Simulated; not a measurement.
# MnSe, r2SCAN +U: a self-consistent calculation at fixed positions

Program: an electronic-structure code (development build), plane waves with its own PAW datasets. The cell is a known structure type with other elements put in, at an estimated volume. It was generated, and needn't be a real material.

## Input

Lengths are in Å, energies in eV and positions fractional. Keys for the starting density, mixing and convergence are left out.

```yaml
crystal:
  lattice:
    - [0.0, 2.7535064, 2.7535064]
    - [2.7535064, 0.0, 2.7535064]
    - [2.7535064, 2.7535064, 0.0]
  atoms:
    - { symbol: Mn, position: [0.0, 0.0, 0.0], spin: 5.0 }
    - { symbol: Se, position: [0.5, 0.5, 0.5] }
kpoints:
  mp_grid: { grid: [6, 6, 6], shift: [0.0, 0.0, 0.0] }
magnetization:
  spin_polarized: true
scf:
  occupations: { method: fermi_dirac }
hamiltonian:
  pseudopotentials: { kind: paw }
  xc: r2scan
  hubbard:
    projectors: all-electron-ortho-atomic
    sites: [{ species: Mn, l: d, u_eff: 6.16 }]
basis:
  ecutwfc: 500
```

## Result

- Free energy: -9383.0917 eV per cell, -4691.5458 eV per atom (its zero depends on the PAW datasets)
- Energy extrapolated to zero smearing: -9383.0912 eV per cell
- Valence electrons: 31
- k-points at the start of the run: 16
- Spin: collinear
- Total spin moment of the cell: about 5.0 μB

Electrons near each atom are the smooth valence density's integral over a sphere (radii in Å: Mn 1.40, Se 1.40). The spheres may overlap, only waves up to 11 Å⁻¹ are summed, and the values aren't ionic charges. The spin moments are the program's own, from other spheres that don't overlap.

| Atom | Electrons | Spin moment, μB |
|---|---|---|
| Mn 1 | 13.69 | 4.70 |
| Se 2 | 15.23 | 0.02 |

Eigenvalues of the Hubbard occupation matrices (spin up; spin down):

- Mn 1 3d: 1.00 1.00 1.00 1.00 1.00; 0.01 0.01 0.01 0.07 0.07

Long-wave Fourier components of the smooth valence density, as its integral over the cell times exp(-iG·r), in electrons:

| h k l | d, Å | Re | Im |
|---|---|---|---|
| 0 0 1 | 3.179 | -0.79 | 0.00 |
| 0 1 0 | 3.179 | -0.79 | 0.00 |
| 1 0 0 | 3.179 | -0.79 | 0.00 |
| 1 1 1 | 3.179 | -0.79 | 0.00 |
| 0 1 1 | 2.753 | 20.0 | 0.00 |
| 1 0 1 | 2.753 | 20.0 | 0.00 |
| 1 1 0 | 2.753 | 20.0 | 0.00 |
| 0 1 -1 | 1.947 | 14.9 | 0.00 |
| 1 0 -1 | 1.947 | 14.9 | 0.00 |
| 1 1 2 | 1.947 | 14.9 | 0.00 |
| 1 2 1 | 1.947 | 14.9 | 0.00 |
| 1 -1 0 | 1.947 | 14.9 | 0.00 |
| 2 1 1 | 1.947 | 14.9 | 0.00 |
| 0 1 2 | 1.660 | -0.13 | 0.00 |

This state isn't known to be the ground state.
